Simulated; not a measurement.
# O4Pt3, r2SCAN: a self-consistent calculation at fixed positions

Program: an electronic-structure code (development build), plane waves with its own PAW datasets. The cell is strained, with displaced atoms. It was generated, and needn't be a real material.

## Input

Lengths are in Å, energies in eV and positions fractional. Keys for the starting density, mixing and convergence are left out.

```yaml
crystal:
  lattice:
    - [-3.082651, 3.104129, 3.124028]
    - [3.17336, -3.088489, 3.199097]
    - [3.05495, 3.060788, -3.108388]
  atoms:
    - { symbol: O, position: [0.477739, 0.484522, 0.506709] }
    - { symbol: O, position: [0.988068, 0.988155, 0.495218] }
    - { symbol: O, position: [0.513008, 0.008461, 0.038646] }
    - { symbol: O, position: [0.990129, 0.487858, 0.99103] }
    - { symbol: Pt, position: [0.007886, 0.496214, 0.483266] }
    - { symbol: Pt, position: [0.483465, 0.984539, 0.468389] }
    - { symbol: Pt, position: [0.500838, 0.491568, 0.979988] }
kpoints:
  mp_grid: { grid: [4, 4, 4], shift: [0.0, 0.5, 0.5] }
magnetization:
  spin_polarized: false
scf:
  occupations: { method: fermi_dirac }
  lower_state_search: "off"
hamiltonian:
  pseudopotentials: { kind: paw }
  xc: r2scan
basis:
  ecutwfc: 500
```

## Result

- Free energy: -39863.3715 eV per cell, -5694.7674 eV per atom (its zero depends on the PAW datasets)
- Energy extrapolated to zero smearing: -39863.1704 eV per cell
- Valence electrons: 78
- k-points at the start of the run: 32
- Spin: not polarised

Electrons near each atom are the smooth valence density's integral over a sphere (radii in Å: O 0.95, Pt 1.40). The spheres may overlap, only waves up to 11 Å⁻¹ are summed, and the values aren't ionic charges.

| Atom | Electrons |
|---|---|
| O 1 | 5.26 |
| O 2 | 5.24 |
| O 3 | 5.26 |
| O 4 | 5.25 |
| Pt 5 | 16.26 |
| Pt 6 | 16.27 |
| Pt 7 | 16.27 |

Long-wave Fourier components of the smooth valence density, as the integral over the cell of the density times exp(-iG·r), in electrons:

| h k l | d, Å | Re | Im |
|---|---|---|---|
| 0 1 0 | 4.501 | -13.9 | -0.50 |
| 1 0 0 | 4.425 | -13.7 | -1.65 |
| 0 1 -1 | 4.402 | -13.8 | 2.65 |
| 1 -1 0 | 4.401 | -13.7 | 0.56 |
| 1 0 -1 | 4.373 | -13.5 | 2.53 |
| 0 0 1 | 4.361 | -13.6 | -3.33 |
| 1 1 -1 | 3.160 | 15.9 | -4.96 |
| 1 -1 -1 | 3.113 | 15.1 | -7.02 |
| 1 -1 1 | 3.082 | 15.3 | 4.21 |
| 1 1 0 | 2.589 | -9.15 | 0.30 |
| 0 2 -1 | 2.588 | -9.14 | -0.07 |
| 1 -2 0 | 2.574 | -9.11 | 0.44 |
| 0 1 1 | 2.563 | -8.78 | -4.96 |
| 2 0 -1 | 2.547 | -8.81 | -0.56 |

This state isn't known to be the ground state.
